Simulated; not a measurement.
# F6YCs2Na, a composed functional: a self-consistent calculation at fixed positions

Program: an electronic-structure code (development build), plane waves with its own PAW datasets. The cell is strained, with displaced atoms. It was generated, and needn't be a real material.

## Input

Lengths are in Å, energies in eV and positions fractional. Keys for the starting density, mixing and convergence are left out.

```yaml
crystal:
  lattice:
    - [-0.041685, 4.52334, 4.524981]
    - [4.485141, -0.004106, 4.487402]
    - [4.433053, 4.433673, 0.047982]
  atoms:
    - { symbol: F, position: [0.736374, 0.262372, 0.286392] }
    - { symbol: F, position: [0.273548, 0.745098, 0.219387] }
    - { symbol: F, position: [0.250453, 0.741235, 0.792018] }
    - { symbol: F, position: [0.746001, 0.251952, 0.749303] }
    - { symbol: F, position: [0.243786, 0.23403, 0.72692] }
    - { symbol: F, position: [0.784855, 0.723239, 0.264681] }
    - { symbol: "Y", position: [0.016052, 0.997137, 0.999717] }
    - { symbol: Cs, position: [0.230044, 0.257481, 0.216995] }
    - { symbol: Cs, position: [0.762171, 0.763917, 0.741928] }
    - { symbol: Na, position: [0.477346, 0.494095, 0.458821] }
kpoints:
  mp_grid: { grid: [4, 4, 4], shift: [0.0, 0.5, 0.0] }
magnetization:
  spin_polarized: false
scf:
  occupations: { method: gaussian, width: 0.0137 }
  lower_state_search: "off"
hamiltonian:
  pseudopotentials: { kind: paw }
  xc: { exchange: { b88: 0.64, rpbe: 0.36 }, correlation: lyp }
basis:
  ecutwfc: 420
```

## Result

- Free energy: -21599.5200 eV per cell, -2159.9520 eV per atom (its zero depends on the PAW datasets)
- Energy extrapolated to zero smearing: -21599.5200 eV per cell
- Valence electrons: 80
- k-points at the start of the run: 32
- Spin: not polarised

Electrons near each atom are the smooth valence density's integral over a sphere (radii in Å: F 0.96, Y 1.40, Cs 1.40, Na 1.40). The spheres may overlap, only waves up to 11 Å⁻¹ are summed, and the values aren't ionic charges.

| Atom | Electrons |
|---|---|
| F 1 | 6.73 |
| F 2 | 6.75 |
| F 3 | 6.73 |
| F 4 | 6.69 |
| F 5 | 6.74 |
| F 6 | 6.70 |
| Y 7 | 9.04 |
| Cs 8 | 6.72 |
| Cs 9 | 6.71 |
| Na 10 | 8.92 |

Long-wave Fourier components of the smooth valence density, as its integral over the cell times exp(-iG·r), in electrons:

| h k l | d, Å | Re | Im |
|---|---|---|---|
| 1 0 0 | 5.239 | 1.33 | -1.87 |
| 0 1 0 | 5.181 | -1.28 | -0.26 |
| 1 1 1 | 5.174 | 1.58 | -3.87 |
| 0 0 1 | 5.101 | 1.12 | -1.87 |
| 1 1 0 | 4.482 | 17.2 | 0.34 |
| 1 0 1 | 4.479 | 16.1 | -3.26 |
| 0 1 1 | 4.479 | 17.0 | 8.43 |
| 1 -1 0 | 3.201 | 7.38 | -1.69 |
| 2 1 1 | 3.199 | 6.74 | 1.83 |
| 1 2 1 | 3.172 | 7.43 | 3.85 |
| 1 0 -1 | 3.164 | 7.74 | -5.79 |
| 0 1 -1 | 3.138 | 7.13 | -0.23 |
| 1 1 2 | 3.135 | 6.21 | 9.78 |
| 2 0 1 | 2.731 | 1.39 | -4.91 |

This state isn't known to be the ground state.
